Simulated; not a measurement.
# F6CoSn, a composed functional: a self-consistent calculation at fixed positions

Program: an electronic-structure code (development build), plane waves with its own PAW datasets. The cell is a slab in vacuum. It was generated, and needn't be a real material.

## Input

Lengths are in Å, energies in eV and positions fractional. Keys for the starting density, mixing and convergence are left out.

```yaml
crystal:
  lattice:
    - [5.378097, 0.0, 0.0]
    - [-2.698482, 4.898299, 0.0]
    - [0.0, 0.0, 16.267133]
  atoms:
    - { symbol: F, position: [0.836833, 0.212874, 0.029898] }
    - { symbol: F, position: [0.679365, 0.048746, 0.195692] }
    - { symbol: F, position: [0.198751, 0.111964, 0.145185] }
    - { symbol: F, position: [0.290692, 0.714524, 0.062186] }
    - { symbol: F, position: [0.824119, 0.550101, 0.188544] }
    - { symbol: F, position: [0.28594, 0.45771, 0.232812] }
    - { symbol: Co, position: [0.570394, 0.460984, 0.057077] }
    - { symbol: Sn, position: [0.252197, 0.842413, 0.179007] }
kpoints:
  mp_grid: { grid: [4, 4, 1], shift: [0.5, 0.0, 0.0] }
magnetization:
  spin_polarized: false
scf:
  occupations: { method: fermi_dirac, width: 0.0155 }
  lower_state_search: "off"
hamiltonian:
  pseudopotentials: { kind: paw }
  xc: { exchange: slater, correlation: none }
basis:
  ecutwfc: 420
```

## Result

- Free energy: -15393.9407 eV per cell, -1924.2426 eV per atom (its zero depends on the PAW datasets)
- Energy extrapolated to zero smearing: -15393.9139 eV per cell
- Valence electrons: 73
- k-points at the start of the run: 8
- Spin: not polarised

Electrons near each atom are the smooth valence density's integral over a sphere (radii in Å: F 0.96, Co 1.39, Sn 1.40). The spheres may overlap, only waves up to 11 Å⁻¹ are summed, and the values aren't ionic charges.

| Atom | Electrons |
|---|---|
| F 1 | 6.43 |
| F 2 | 6.56 |
| F 3 | 6.74 |
| F 4 | 6.58 |
| F 5 | 6.54 |
| F 6 | 6.48 |
| Co 7 | 15.43 |
| Sn 8 | 12.72 |

Long-wave Fourier components of the smooth valence density, as the integral over the cell of the density times exp(-iG·r), in electrons:

| h k l | d, Å | Re | Im |
|---|---|---|---|
| 0 0 1 | 16.267 | 44.7 | -47.5 |
| 0 0 2 | 8.134 | -3.21 | -44.6 |
| 0 0 3 | 5.422 | -15.3 | -10.5 |
| 0 1 0 | 4.898 | -9.62 | -0.53 |
| 1 -1 0 | 4.718 | -4.91 | -6.34 |
| 1 0 0 | 4.711 | -10.8 | -5.61 |
| 0 1 1 | 4.690 | -5.44 | -0.16 |
| 0 1 -1 | 4.690 | -11.2 | -4.82 |
| 1 -1 1 | 4.532 | -5.89 | -1.33 |
| 1 -1 -1 | 4.532 | 3.08 | -10.5 |
| 1 0 1 | 4.525 | -17.7 | 5.21 |
| 1 0 -1 | 4.525 | -0.58 | -3.79 |
| 0 1 2 | 4.196 | -6.60 | -4.17 |
| 0 1 -2 | 4.196 | -11.0 | -8.65 |

This state isn't known to be the ground state. Spin polarisation was switched off, and a magnetic state may lie much lower.
